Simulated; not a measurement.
# Br8B2, LDA: a self-consistent calculation at fixed positions

Program: an electronic-structure code (development build), plane waves with its own PAW datasets. The cell is a known structure type with other elements put in, at an estimated volume. It was generated, and needn't be a real material.

## Input

Lengths are in Å, energies in eV and positions fractional. Keys for the starting density, mixing and convergence are left out.

```yaml
crystal:
  lattice:
    - [-4.284651, 4.284651, 3.863663]
    - [4.284651, -4.284651, 3.863663]
    - [4.284651, 4.284651, -3.863663]
  atoms:
    - { symbol: Br, position: [0.361, 0.804, 0.557] }
    - { symbol: Br, position: [0.804, 0.747, 0.443] }
    - { symbol: Br, position: [0.747, 0.804, 0.943] }
    - { symbol: Br, position: [0.804, 0.361, 0.057] }
    - { symbol: Br, position: [0.639, 0.196, 0.443] }
    - { symbol: Br, position: [0.196, 0.639, 0.943] }
    - { symbol: Br, position: [0.253, 0.196, 0.057] }
    - { symbol: Br, position: [0.196, 0.253, 0.557] }
    - { symbol: B, position: [0.125, 0.875, 0.25] }
    - { symbol: B, position: [0.875, 0.125, 0.75] }
kpoints:
  mp_grid: { grid: [3, 3, 3], shift: [0.5, 0.5, 0.5] }
magnetization:
  spin_polarized: false
scf:
  occupations: { method: methfessel_paxton, width: 0.2287 }
  lower_state_search: "off"
hamiltonian:
  pseudopotentials: { kind: paw }
  xc: lda
basis:
  ecutwfc: 420
```

## Result

- Free energy: -21840.5739 eV per cell, -2184.0574 eV per atom (its zero depends on the PAW datasets)
- Energy extrapolated to zero smearing: -21840.5654 eV per cell
- Valence electrons: 62
- k-points at the start of the run: 6
- Spin: not polarised

Electrons near each atom are the smooth valence density's integral over a sphere (radii in Å: Br 1.40, B 1.15). The spheres may overlap, only waves up to 11 Å⁻¹ are summed, and the values aren't ionic charges.

| Atom | Electrons |
|---|---|
| Br 1 | 5.79 |
| Br 2 | 5.79 |
| Br 3 | 5.79 |
| Br 4 | 5.79 |
| Br 5 | 5.79 |
| Br 6 | 5.79 |
| Br 7 | 5.79 |
| Br 8 | 5.79 |
| B 9 | 1.81 |
| B 10 | 1.81 |

Long-wave Fourier components of the smooth valence density, as its integral over the cell times exp(-iG·r), in electrons:

| h k l | d, Å | Re | Im |
|---|---|---|---|
| 0 1 0 | 5.739 | 3.12 | 0.00 |
| 0 1 -1 | 5.739 | -3.12 | 0.00 |
| 1 0 0 | 5.739 | 3.12 | 0.00 |
| 1 0 -1 | 5.739 | 3.12 | 0.00 |
| 1 -1 1 | 4.285 | -7.44 | 0.00 |
| 1 -1 -1 | 4.285 | 7.44 | 0.00 |
| 0 1 1 | 3.433 | -6.12 | 0.00 |
| 0 1 -2 | 3.433 | 6.12 | 0.00 |
| 1 0 1 | 3.433 | 6.12 | 0.00 |
| 1 0 -2 | 3.433 | 6.12 | 0.00 |
| 1 -2 0 | 3.433 | 6.12 | 0.00 |
| 1 -2 1 | 3.433 | 6.12 | 0.00 |
| 2 -1 -1 | 3.433 | -6.12 | 0.00 |
| 2 -1 0 | 3.433 | 6.12 | 0.00 |

This state isn't known to be the ground state.
